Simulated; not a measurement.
# FeO3Ba, a composed functional: a self-consistent calculation at fixed positions

Program: an electronic-structure code (development build), plane waves with its own PAW datasets. The cell is strained, with displaced atoms. It was generated, and needn't be a real material.

## Input

Lengths are in Å, energies in eV and positions fractional. Keys for the starting density, mixing and convergence are left out.

```yaml
crystal:
  lattice:
    - [3.943724, 0.001507, 0.004659]
    - [0.001507, 3.950981, 0.000441]
    - [0.004659, 0.000441, 3.934904]
  atoms:
    - { symbol: Fe, position: [0.503505, 0.504015, 0.500616], spin: 4.0 }
    - { symbol: O, position: [0.48759, 0.493158, 0.005759] }
    - { symbol: O, position: [0.00348, 0.493943, 0.490346] }
    - { symbol: O, position: [0.495053, 0.993612, 0.499962] }
    - { symbol: Ba, position: [0.987287, 0.996813, 0.002303] }
kpoints:
  mp_grid: { grid: [3, 3, 3], shift: [0, 0, 0] }
magnetization:
  spin_polarized: true
scf:
  occupations: { method: fermi_dirac }
hamiltonian:
  pseudopotentials: { kind: paw }
  xc:
    exchange: hjs_pbesol
    correlation: pbesol
    exx: { coeff: 0.257, omega: 0.262 }
basis:
  ecutwfc: 420
```

## Result

The hybrid ran on the mesh above. Its free energy and density were then corrected to a 5×5×5 mesh, by adding the change that a PBEsol run showed between the two meshes.

- Free energy: -12038.5832 eV per cell, -2407.7166 eV per atom (its zero depends on the PAW datasets)
- Valence electrons: 44
- k-points at the start of the run: 14
- Spin: collinear
- Total spin moment of the cell: about 4.1 μB

Electrons near each atom are the smooth valence density's integral over a sphere (radii in Å: Fe 1.40, O 0.95, Ba 1.40). The spheres may overlap, only waves up to 11 Å⁻¹ are summed, and the values aren't ionic charges. The spin moments are the program's own, from other spheres that don't overlap.

| Atom | Electrons | Spin moment, μB |
|---|---|---|
| Fe 1 | 16.08 | 3.57 |
| O 2 | 5.68 | 0.03 |
| O 3 | 5.67 | 0.03 |
| O 4 | 5.68 | 0.03 |
| Ba 5 | 7.45 | 0.01 |

Long-wave Fourier components of the smooth valence density, as the integral over the cell of the density times exp(-iG·r), in electrons:

| h k l | d, Å | Re | Im |
|---|---|---|---|
| 0 1 0 | 3.951 | -12.5 | 0.22 |
| 1 0 0 | 3.944 | -12.5 | 0.02 |
| 0 0 1 | 3.935 | -12.5 | -0.53 |
| 1 1 0 | 2.792 | 9.24 | -0.08 |
| 1 -1 0 | 2.790 | 9.28 | 0.66 |
| 1 0 1 | 2.789 | 9.28 | -0.29 |
| 0 1 1 | 2.788 | 9.25 | -0.08 |
| 0 1 -1 | 2.788 | 9.28 | -0.74 |
| 1 0 -1 | 2.782 | 9.28 | 0.08 |
| 1 1 1 | 2.279 | 3.07 | 1.45 |
| 1 -1 1 | 2.278 | 3.09 | 0.04 |
| 1 1 -1 | 2.275 | 3.02 | 1.25 |
| 1 -1 -1 | 2.274 | 3.03 | -0.15 |
| 0 2 0 | 1.976 | 17.9 | 0.34 |

This state isn't known to be the ground state. The atoms' spin moments are those before the correction to the finer mesh. A hybrid can settle in a wrong state on a partly filled d or f shell, so these values are doubtful.
